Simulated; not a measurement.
# Zn2Si4Se6Br4, r2SCAN: a self-consistent calculation at fixed positions

Program: an electronic-structure code (development build), plane waves with its own PAW datasets. The cell is a known structure type with other elements put in, then strained and with its atoms displaced. It was generated, and needn't be a real material.

## Input

Lengths are in Å, energies in eV and positions fractional. Keys for the starting density, mixing and convergence are left out.

```yaml
crystal:
  lattice:
    - [-0.033829, 3.73876, 0.091425]
    - [9.736294, -1.9576, -0.069132]
    - [-4.26001, 1.666813, -10.023162]
  atoms:
    - { symbol: Zn, position: [0.340241, 0.144307, 0.447863] }
    - { symbol: Zn, position: [0.646755, 0.856956, 0.555603] }
    - { symbol: Si, position: [0.05572, 0.323148, 0.218661] }
    - { symbol: Si, position: [0.889042, 0.705419, 0.785675] }
    - { symbol: Si, position: [0.679418, 0.314206, 0.903061] }
    - { symbol: Si, position: [0.245079, 0.672954, 0.080159] }
    - { symbol: Se, position: [0.313841, 0.499609, 0.858281] }
    - { symbol: Se, position: [0.688546, 0.500883, 0.134253] }
    - { symbol: Se, position: [0.110742, 0.176121, 0.972813] }
    - { symbol: Se, position: [0.88602, 0.833662, 0.021298] }
    - { symbol: Se, position: [0.434292, 0.140084, 0.228323] }
    - { symbol: Se, position: [0.527124, 0.864803, 0.78415] }
    - { symbol: Br, position: [0.234564, 0.077176, 0.644097] }
    - { symbol: Br, position: [0.761344, 0.924483, 0.360217] }
    - { symbol: Br, position: [0.903898, 0.334502, 0.538182] }
    - { symbol: Br, position: [0.115382, 0.676674, 0.456536] }
kpoints:
  mp_grid: { grid: [5, 2, 2], shift: [0.5, 0.5, 0.0] }
magnetization:
  spin_polarized: false
scf:
  occupations: { method: fermi_dirac }
  lower_state_search: "off"
hamiltonian:
  pseudopotentials: { kind: paw }
  xc: r2scan
total_charge: -2
basis:
  ecutwfc: 500
```

## Result

- Free energy: -53238.2397 eV per cell, -3327.3900 eV per atom (its zero depends on the PAW datasets)
- Energy extrapolated to zero smearing: -53238.1323 eV per cell
- Valence electrons: 166
- k-points at the start of the run: 10
- Spin: not polarised

Electrons near each atom are the smooth valence density's integral over a sphere (radii in Å: Zn 1.40, Si 1.40, Se 1.40, Br 1.40). The spheres may overlap, only waves up to 11 Å⁻¹ are summed, and the values aren't ionic charges.

| Atom | Electrons |
|---|---|
| Zn 1 | 11.34 |
| Zn 2 | 11.34 |
| Si 3 | 3.00 |
| Si 4 | 3.28 |
| Si 5 | 3.11 |
| Si 6 | 3.13 |
| Se 7 | 15.12 |
| Se 8 | 15.11 |
| Se 9 | 15.10 |
| Se 10 | 15.10 |
| Se 11 | 15.11 |
| Se 12 | 15.23 |
| Br 13 | 6.23 |
| Br 14 | 6.23 |
| Br 15 | 6.22 |
| Br 16 | 6.22 |

Long-wave Fourier components of the smooth valence density, as its integral over the cell times exp(-iG·r), in electrons:

| h k l | d, Å | Re | Im |
|---|---|---|---|
| 0 0 1 | 10.070 | 20.8 | 1.24 |
| 0 1 0 | 8.961 | 17.6 | -0.52 |
| 0 1 -1 | 8.531 | 0.73 | 0.02 |
| 0 1 1 | 5.690 | -36.4 | 1.09 |
| 0 1 -2 | 5.365 | 1.32 | -1.02 |
| 0 0 2 | 5.035 | 16.4 | 3.14 |
| 0 2 -1 | 4.849 | 29.5 | 1.12 |
| 0 2 0 | 4.481 | -2.38 | 1.60 |
| 0 2 -2 | 4.266 | -25.4 | 3.29 |
| 0 1 2 | 3.806 | 8.76 | 2.35 |
| 1 0 0 | 3.654 | -15.6 | -3.03 |
| 1 -1 1 | 3.643 | -13.8 | -1.17 |
| 0 1 -3 | 3.640 | 2.25 | -3.09 |
| 0 2 1 | 3.608 | -17.3 | 1.58 |

This state isn't known to be the ground state.
